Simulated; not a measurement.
# IrO6Ba2Sr, PBE: a self-consistent calculation at fixed positions

Program: an electronic-structure code (development build), plane waves with its own PAW datasets. The cell matches entry 4030607 of the Crystallography Open Database, at 1.020 times its volume per atom.

## Input

Lengths are in Å, energies in eV and positions fractional. Keys for the starting density, mixing and convergence are left out.

```yaml
crystal:
  lattice:
    - [6.06407, 0.0, 0.0]
    - [2.987931, 5.276858, 0.0]
    - [2.987931, 1.741812, 4.981092]
  atoms:
    - { symbol: Ir, position: [0.5, 0.5, 0.5] }
    - { symbol: O, position: [0.7222, 0.7222, 0.2747] }
    - { symbol: O, position: [0.2747, 0.7222, 0.7222] }
    - { symbol: O, position: [0.7222, 0.2747, 0.7222] }
    - { symbol: O, position: [0.2778, 0.2778, 0.7253] }
    - { symbol: O, position: [0.2778, 0.7253, 0.2778] }
    - { symbol: O, position: [0.7253, 0.2778, 0.2778] }
    - { symbol: Ba, position: [0.2505, 0.2505, 0.2505] }
    - { symbol: Ba, position: [0.7495, 0.7495, 0.7495] }
    - { symbol: Sr, position: [0.0, 0.0, 0.0] }
kpoints:
  mp_grid: { grid: [4, 4, 4], shift: [0.5, 0.5, 0.5] }
magnetization:
  spin_polarized: false
scf:
  occupations: { method: fermi_dirac, width: 0.0729 }
  lower_state_search: "off"
hamiltonian:
  pseudopotentials: { kind: paw }
  xc: pbe
basis:
  ecutwfc: 420
```

## Result

- Free energy: -30788.8252 eV per cell, -3078.8825 eV per atom (its zero depends on the PAW datasets)
- Energy extrapolated to zero smearing: -30788.7454 eV per cell
- Valence electrons: 83
- k-points at the start of the run: 10
- Spin: not polarised

Electrons near each atom are the smooth valence density's integral over a sphere (radii in Å: Ir 1.40, O 0.95, Ba 1.40, Sr 1.40). The spheres may overlap, only waves up to 11 Å⁻¹ are summed, and the values aren't ionic charges.

| Atom | Electrons |
|---|---|
| Ir 1 | 17.04 |
| O 2 | 5.68 |
| O 3 | 5.68 |
| O 4 | 5.68 |
| O 5 | 5.68 |
| O 6 | 5.68 |
| O 7 | 5.68 |
| Ba 8 | 7.32 |
| Ba 9 | 7.32 |
| Sr 10 | 8.29 |

Long-wave Fourier components of the smooth valence density, as its integral over the cell times exp(-iG·r), in electrons:

| h k l | d, Å | Re | Im |
|---|---|---|---|
| 0 0 1 | 4.981 | -11.8 | 0.00 |
| 0 1 0 | 4.981 | -11.8 | 0.00 |
| 1 0 0 | 4.981 | -11.8 | 0.00 |
| 1 1 1 | 4.933 | -12.4 | 0.00 |
| 1 1 0 | 4.303 | 19.2 | 0.00 |
| 0 1 1 | 4.303 | 19.2 | 0.00 |
| 1 0 1 | 4.303 | 19.2 | 0.00 |
| 0 1 -1 | 3.054 | 13.5 | 0.00 |
| 1 0 -1 | 3.054 | 13.5 | 0.00 |
| 1 -1 0 | 3.054 | 13.5 | 0.00 |
| 1 2 1 | 3.032 | 13.5 | 0.00 |
| 2 1 1 | 3.032 | 13.5 | 0.00 |
| 1 1 2 | 3.032 | 13.5 | 0.00 |
| 1 1 -1 | 2.604 | -3.02 | 0.00 |

This state isn't known to be the ground state.
